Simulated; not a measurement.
# Rh3BTb, PBE: a self-consistent calculation at fixed positions

Program: an electronic-structure code (development build), plane waves with its own PAW datasets. The cell is strained, with displaced atoms. It was generated, and needn't be a real material.

## Input

Lengths are in Å, energies in eV and positions fractional. Keys for the starting density, mixing and convergence are left out.

```yaml
crystal:
  lattice:
    - [4.063557, -0.052262, 0.119862]
    - [-0.052262, 4.232077, 0.040481]
    - [0.119862, 0.040481, 4.145242]
  atoms:
    - { symbol: Rh, position: [0.997346, 0.499741, 0.503684] }
    - { symbol: Rh, position: [0.494323, 0.98195, 0.50139] }
    - { symbol: Rh, position: [0.509487, 0.492777, 0.988641] }
    - { symbol: B, position: [0.511411, 0.491212, 0.503191] }
    - { symbol: Tb, position: [0.996598, 0.997203, 0.988831] }
kpoints:
  mp_grid: { grid: [5, 4, 4], shift: [0.5, 0.0, 0.5] }
magnetization:
  spin_polarized: false
scf:
  occupations: { method: fermi_dirac }
  lower_state_search: "off"
hamiltonian:
  pseudopotentials: { kind: paw }
  xc: pbe
basis:
  ecutwfc: 420
```

## Result

- Free energy: -29306.1719 eV per cell, -5861.2344 eV per atom (its zero depends on the PAW datasets)
- Energy extrapolated to zero smearing: -29305.6948 eV per cell
- Valence electrons: 73
- k-points at the start of the run: 40
- Spin: not polarised

Electrons near each atom are the smooth valence density's integral over a sphere (radii in Å: Rh 1.40, B 1.15, Tb 1.40). The spheres may overlap, only waves up to 11 Å⁻¹ are summed, and the values aren't ionic charges.

| Atom | Electrons |
|---|---|
| Rh 1 | 16.60 |
| Rh 2 | 16.49 |
| Rh 3 | 16.54 |
| B 4 | 3.57 |
| Tb 5 | 17.05 |

Long-wave Fourier components of the smooth valence density, as its integral over the cell times exp(-iG·r), in electrons:

| h k l | d, Å | Re | Im |
|---|---|---|---|
| 0 1 0 | 4.230 | -1.00 | 1.03 |
| 0 0 1 | 4.139 | -0.96 | 2.42 |
| 1 0 0 | 4.057 | -0.85 | 0.98 |
| 0 1 1 | 2.989 | 2.33 | -1.54 |
| 1 0 1 | 2.986 | 2.19 | 1.14 |
| 1 -1 0 | 2.967 | 2.19 | -0.58 |
| 0 1 -1 | 2.929 | 2.25 | -1.25 |
| 1 1 0 | 2.891 | 2.27 | -1.49 |
| 1 0 -1 | 2.816 | 2.17 | 0.77 |
| 1 -1 1 | 2.445 | 34.8 | -0.25 |
| 1 1 1 | 2.435 | 34.6 | 2.79 |
| 1 -1 -1 | 2.380 | 33.7 | -2.28 |
| 1 1 -1 | 2.310 | 32.6 | 0.65 |
| 0 2 0 | 2.115 | 30.3 | 2.68 |

This state isn't known to be the ground state.
